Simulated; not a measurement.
# Li4Br4, PBE: a self-consistent calculation at fixed positions

Program: an electronic-structure code (development build), plane waves with its own PAW datasets. The cell is strained, with displaced atoms. It was generated, and needn't be a real material.

## Input

Lengths are in Å, energies in eV and positions fractional. Keys for the starting density, mixing and convergence are left out.

```yaml
crystal:
  lattice:
    - [-2.714465, 5.426509, 2.822345]
    - [2.564416, -2.71436, 5.496851]
    - [2.744998, 2.761805, -0.066568]
  atoms:
    - { symbol: Li, position: [0.986024, 0.00107, 0.982309] }
    - { symbol: Li, position: [0.999723, 0.486314, 0.508306] }
    - { symbol: Li, position: [0.473494, 0.736207, 0.778568] }
    - { symbol: Li, position: [0.506738, 0.222157, 0.218128] }
    - { symbol: Br, position: [0.250723, 0.350794, 0.84762] }
    - { symbol: Br, position: [0.227442, 0.889069, 0.393954] }
    - { symbol: Br, position: [0.750494, 0.123297, 0.65274] }
    - { symbol: Br, position: [0.764715, 0.649217, 0.125942] }
kpoints:
  mp_grid: { grid: [3, 3, 5], shift: [0.5, 0.0, 0.0] }
magnetization:
  spin_polarized: false
scf:
  occupations: { method: fermi_dirac }
  lower_state_search: "off"
hamiltonian:
  pseudopotentials: { kind: paw }
  xc: pbe
basis:
  ecutwfc: 420
```

## Result

- Free energy: -11963.5775 eV per cell, -1495.4472 eV per atom (its zero depends on the PAW datasets)
- Energy extrapolated to zero smearing: -11963.5775 eV per cell
- Valence electrons: 40
- k-points at the start of the run: 23
- Spin: not polarised

Electrons near each atom are the smooth valence density's integral over a sphere (radii in Å: Li 1.40, Br 1.40). The spheres may overlap, only waves up to 11 Å⁻¹ are summed, and the values aren't ionic charges.

| Atom | Electrons |
|---|---|
| Li 1 | 2.73 |
| Li 2 | 2.51 |
| Li 3 | 2.46 |
| Li 4 | 2.60 |
| Br 5 | 6.14 |
| Br 6 | 6.15 |
| Br 7 | 6.16 |
| Br 8 | 6.13 |

Long-wave Fourier components of the smooth valence density, as its integral over the cell times exp(-iG·r), in electrons:

| h k l | d, Å | Re | Im |
|---|---|---|---|
| 0 1 0 | 6.581 | 2.00 | -0.53 |
| 1 0 0 | 6.361 | 1.40 | -0.04 |
| 1 -1 0 | 4.919 | 1.05 | -0.65 |
| 1 1 0 | 4.292 | -0.74 | 0.62 |
| 0 0 1 | 3.736 | 0.47 | 1.59 |
| 1 0 1 | 3.708 | -0.20 | 1.22 |
| 1 -1 1 | 3.333 | -0.93 | 0.40 |
| 0 2 0 | 3.290 | -1.23 | -0.73 |
| 0 1 1 | 3.260 | 1.63 | -0.11 |
| 0 1 -1 | 3.238 | -5.74 | 0.33 |
| 2 0 0 | 3.181 | -5.36 | 0.55 |
| 1 1 1 | 3.136 | -4.97 | 1.75 |
| 1 -2 0 | 3.099 | -4.72 | -1.49 |
| 2 -1 0 | 3.029 | -0.01 | -0.74 |

This state isn't known to be the ground state.
